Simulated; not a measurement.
# Au4Tm2In2, r2SCAN +U: a self-consistent calculation at fixed positions

Program: an electronic-structure code (development build), plane waves with its own PAW datasets. The cell is strained, with displaced atoms. It was generated, and needn't be a real material.

## Input

Lengths are in Å, energies in eV and positions fractional. Keys for the starting density, mixing and convergence are left out.

```yaml
crystal:
  lattice:
    - [-3.291534, 0.022359, 3.361054]
    - [3.328143, -0.039351, 3.397663]
    - [-0.06171, 6.727712, -0.016992]
  atoms:
    - { symbol: Au, position: [0.024585, 0.46904, 0.272152] }
    - { symbol: Au, position: [0.467957, 0.018768, 0.777284] }
    - { symbol: Au, position: [0.001183, 0.497, 0.760622] }
    - { symbol: Au, position: [0.481649, 0.982464, 0.244827] }
    - { symbol: Tm, position: [0.978563, 0.024384, 0.492383], spin: 2.0 }
    - { symbol: Tm, position: [0.466015, 0.499486, 0.006843], spin: -2.0 }
    - { symbol: In, position: [0.010366, 0.005968, 0.994477] }
    - { symbol: In, position: [0.487727, 0.498837, 0.513873] }
kpoints:
  mp_grid: { grid: [4, 4, 3], shift: [0.5, 0.5, 0.5] }
magnetization:
  spin_polarized: true
scf:
  occupations: { method: fermi_dirac }
hamiltonian:
  pseudopotentials: { kind: paw }
  xc: r2scan
  hubbard:
    projectors: all-electron-ortho-atomic
    sites: [{ species: Tm, l: f, u_eff: 3.32 }]
basis:
  ecutwfc: 500
```

## Result

- Free energy: -89727.2645 eV per cell, -11215.9081 eV per atom (its zero depends on the PAW datasets)
- Energy extrapolated to zero smearing: -89727.1767 eV per cell
- Valence electrons: 148
- k-points at the start of the run: 24
- Spin: collinear
- Total spin moment of the cell: about -0.1 μB

Electrons near each atom are the smooth valence density's integral over a sphere (radii in Å: Au 1.40, Tm 1.40, In 1.40). The spheres may overlap, only waves up to 11 Å⁻¹ are summed, and the values aren't ionic charges. The spin moments are the program's own, from other spheres that don't overlap.

| Atom | Electrons | Spin moment, μB |
|---|---|---|
| Au 1 | 18.11 | 0.00 |
| Au 2 | 18.09 | 0.00 |
| Au 3 | 18.08 | 0.00 |
| Au 4 | 18.05 | 0.00 |
| Tm 5 | 20.92 | 1.82 |
| Tm 6 | 20.97 | -1.85 |
| In 7 | 11.67 | 0.00 |
| In 8 | 11.58 | 0.00 |

Long-wave Fourier components of the smooth valence density, as the integral over the cell of the density times exp(-iG·r), in electrons:

| h k l | d, Å | Re | Im |
|---|---|---|---|
| 0 0 1 | 6.727 | 2.29 | -0.62 |
| 0 1 0 | 4.755 | -0.14 | -6.87 |
| 1 0 0 | 4.703 | 0.49 | -10.3 |
| 0 1 -1 | 3.914 | -13.9 | 3.69 |
| 1 0 1 | 3.872 | -21.4 | -6.22 |
| 0 1 1 | 3.852 | -12.6 | 1.37 |
| 1 0 -1 | 3.837 | -19.6 | -6.35 |
| 1 1 0 | 3.379 | -1.77 | -1.51 |
| 0 0 2 | 3.363 | -0.56 | 8.09 |
| 1 -1 0 | 3.309 | -1.20 | 9.15 |
| 1 1 -1 | 3.026 | 0.03 | 2.76 |
| 1 1 1 | 3.014 | -3.80 | 1.40 |
| 1 -1 1 | 2.991 | 6.39 | -3.56 |
| 1 -1 -1 | 2.948 | -8.66 | -2.53 |

This state isn't known to be the ground state. An open f shell has many self-consistent states, and a run often ends in a higher one.
